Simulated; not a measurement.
# C2OH4, a composed functional: a self-consistent calculation at fixed positions

Program: an electronic-structure code (development build), plane waves with its own PAW datasets. The system is an isolated atom, molecule or cluster in a periodic box.

## Input

Lengths are in Å, energies in eV and positions fractional. Keys for the starting density, mixing and convergence are left out.

```yaml
crystal:
  lattice:
    - [10.258247, 0.0, 0.0]
    - [0.0, 10.1623, 0.0]
    - [0.0, 0.0, 10.343394]
  atoms:
    - { symbol: C, position: [0.453156058, 0.488588138, 0.427152646] }
    - { symbol: O, position: [0.472833006, 0.386163863, 0.379402838] }
    - { symbol: C, position: [0.508930899, 0.532835687, 0.555106748] }
    - { symbol: H, position: [0.382551998, 0.553277979, 0.383724632] }
    - { symbol: H, position: [0.493446044, 0.455605849, 0.620597162] }
    - { symbol: H, position: [0.462981567, 0.613836137, 0.582769563] }
    - { symbol: H, position: [0.617448002, 0.541452794, 0.541037064] }
kpoints:
  mp_grid: { grid: [1, 1, 1], shift: [0, 0, 0] }
magnetization:
  spin_polarized: false
scf:
  occupations: { method: fermi_dirac, width: 0.0404 }
hamiltonian:
  pseudopotentials: { kind: paw }
  xc:
    exchange: hjs_pbesol
    correlation: pbesol
    exx: { coeff: 0.318, omega: 0.235 }
basis:
  ecutwfc: 420
```

## Result

- Free energy: -1122.0852 eV per cell, -160.2979 eV per atom (its zero depends on the PAW datasets)
- Valence electrons: 18
- k-points at the start of the run: 1
- Spin: not polarised

Electrons near each atom are the smooth valence density's integral over a sphere (radii in Å: C 1.06, O 0.95, H 0.66). The spheres may overlap, only waves up to 11 Å⁻¹ are summed, and the values aren't ionic charges.

| Atom | Electrons |
|---|---|
| C 1 | 5.34 |
| O 2 | 6.04 |
| C 3 | 4.80 |
| H 4 | 0.91 |
| H 5 | 0.92 |
| H 6 | 1.01 |
| H 7 | 0.82 |

Long-wave Fourier components of the smooth valence density, as its integral over the cell times exp(-iG·r), in electrons:

| h k l | d, Å | Re | Im |
|---|---|---|---|
| 0 0 1 | 10.343 | -14.4 | -3.79 |
| 1 0 0 | 10.258 | -16.6 | -2.11 |
| 0 1 0 | 10.162 | -15.3 | -2.60 |
| 1 0 1 | 7.284 | 11.6 | 4.95 |
| 1 0 -1 | 7.284 | 14.9 | -1.96 |
| 0 1 1 | 7.249 | 9.30 | 4.33 |
| 0 1 -1 | 7.249 | 15.4 | -1.21 |
| 1 1 0 | 7.220 | 13.5 | 4.34 |
| 1 -1 0 | 7.220 | 14.7 | -0.87 |
| 1 1 1 | 5.920 | -6.53 | -4.97 |
| 1 1 -1 | 5.920 | -15.3 | -0.68 |
| 1 -1 1 | 5.920 | -13.3 | -2.48 |
| 1 -1 -1 | 5.920 | -10.3 | 3.21 |
| 0 0 2 | 5.172 | 6.09 | 4.74 |

This state isn't known to be the ground state.
